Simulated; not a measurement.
# Li4H4Rh, LDA +U: a self-consistent calculation at fixed positions

Program: an electronic-structure code (development build), plane waves with its own PAW datasets. The cell is strained, with displaced atoms. It was generated, and needn't be a real material.

## Input

Lengths are in Å, energies in eV and positions fractional. Keys for the starting density, mixing and convergence are left out.

```yaml
crystal:
  lattice:
    - [0.029773, 0.018311, 3.985746]
    - [3.155567, -3.06015, 2.001705]
    - [3.080227, 3.014583, -1.955825]
  atoms:
    - { symbol: Li, position: [0.194374, 0.188268, 0.604412] }
    - { symbol: Li, position: [0.419036, 0.414216, 0.18183] }
    - { symbol: Li, position: [0.805046, 0.806303, 0.362137] }
    - { symbol: Li, position: [0.603819, 0.588669, 0.78463] }
    - { symbol: H, position: [0.278335, 0.793339, 0.38197] }
    - { symbol: H, position: [0.037995, 0.686533, 0.776064] }
    - { symbol: H, position: [0.760191, 0.220486, 0.651526] }
    - { symbol: H, position: [0.946088, 0.334402, 0.231946] }
    - { symbol: Rh, position: [0.019819, 0.977439, 0.028407], spin: 1.0 }
kpoints:
  mp_grid: { grid: [5, 4, 4], shift: [0.5, 0.5, 0.0] }
magnetization:
  spin_polarized: true
scf:
  occupations: { method: methfessel_paxton, width: 0.0477 }
  lower_state_search: "off"
hamiltonian:
  pseudopotentials: { kind: paw }
  xc: lda
  hubbard:
    projectors: all-electron-ortho-atomic
    sites: [{ species: Rh, l: d, u: 2.5, j: 0.7 }]
total_charge: -1
basis:
  ecutwfc: 420
```

## Result

- Free energy: -7143.8890 eV per cell, -793.7654 eV per atom (its zero depends on the PAW datasets)
- Energy extrapolated to zero smearing: -7143.8888 eV per cell
- Valence electrons: 34
- k-points at the start of the run: 40
- Spin: collinear, with every site's spin moment under 0.01 μB

Electrons near each atom are the smooth valence density's integral over a sphere (radii in Å: Li 1.40, H 0.66, Rh 1.40). The spheres may overlap, only waves up to 11 Å⁻¹ are summed, and the values aren't ionic charges.

| Atom | Electrons |
|---|---|
| Li 1 | 3.21 |
| Li 2 | 3.16 |
| Li 3 | 3.24 |
| Li 4 | 3.16 |
| H 5 | 0.70 |
| H 6 | 0.69 |
| H 7 | 0.66 |
| H 8 | 0.67 |
| Rh 9 | 16.69 |

Eigenvalues of the Hubbard occupation matrices (spin up; spin down):

- Rh 9 4d: 0.74 0.87 0.94 0.94 0.95; 0.74 0.87 0.94 0.94 0.95

Long-wave Fourier components of the smooth valence density, as its integral over the cell times exp(-iG·r), in electrons:

| h k l | d, Å | Re | Im |
|---|---|---|---|
| 0 1 0 | 4.390 | 11.0 | 2.05 |
| 0 0 1 | 4.325 | 10.7 | -2.53 |
| 1 1 0 | 3.381 | 11.6 | -0.24 |
| 1 0 0 | 3.349 | 10.9 | -1.11 |
| 1 0 -1 | 3.335 | 9.98 | 0.79 |
| 1 1 -1 | 3.321 | 9.65 | 2.85 |
| 0 1 1 | 3.117 | 9.22 | -0.48 |
| 0 1 -1 | 3.046 | 7.77 | 3.61 |
| 1 2 0 | 2.296 | 5.08 | 1.11 |
| 1 1 1 | 2.287 | 12.4 | -0.52 |
| 1 -1 -1 | 2.277 | 6.46 | -0.65 |
| 1 -1 0 | 2.267 | 12.2 | -2.37 |
| 1 2 -1 | 2.263 | 11.8 | 1.97 |
| 1 0 1 | 2.263 | 5.99 | -2.17 |

This state isn't known to be the ground state.
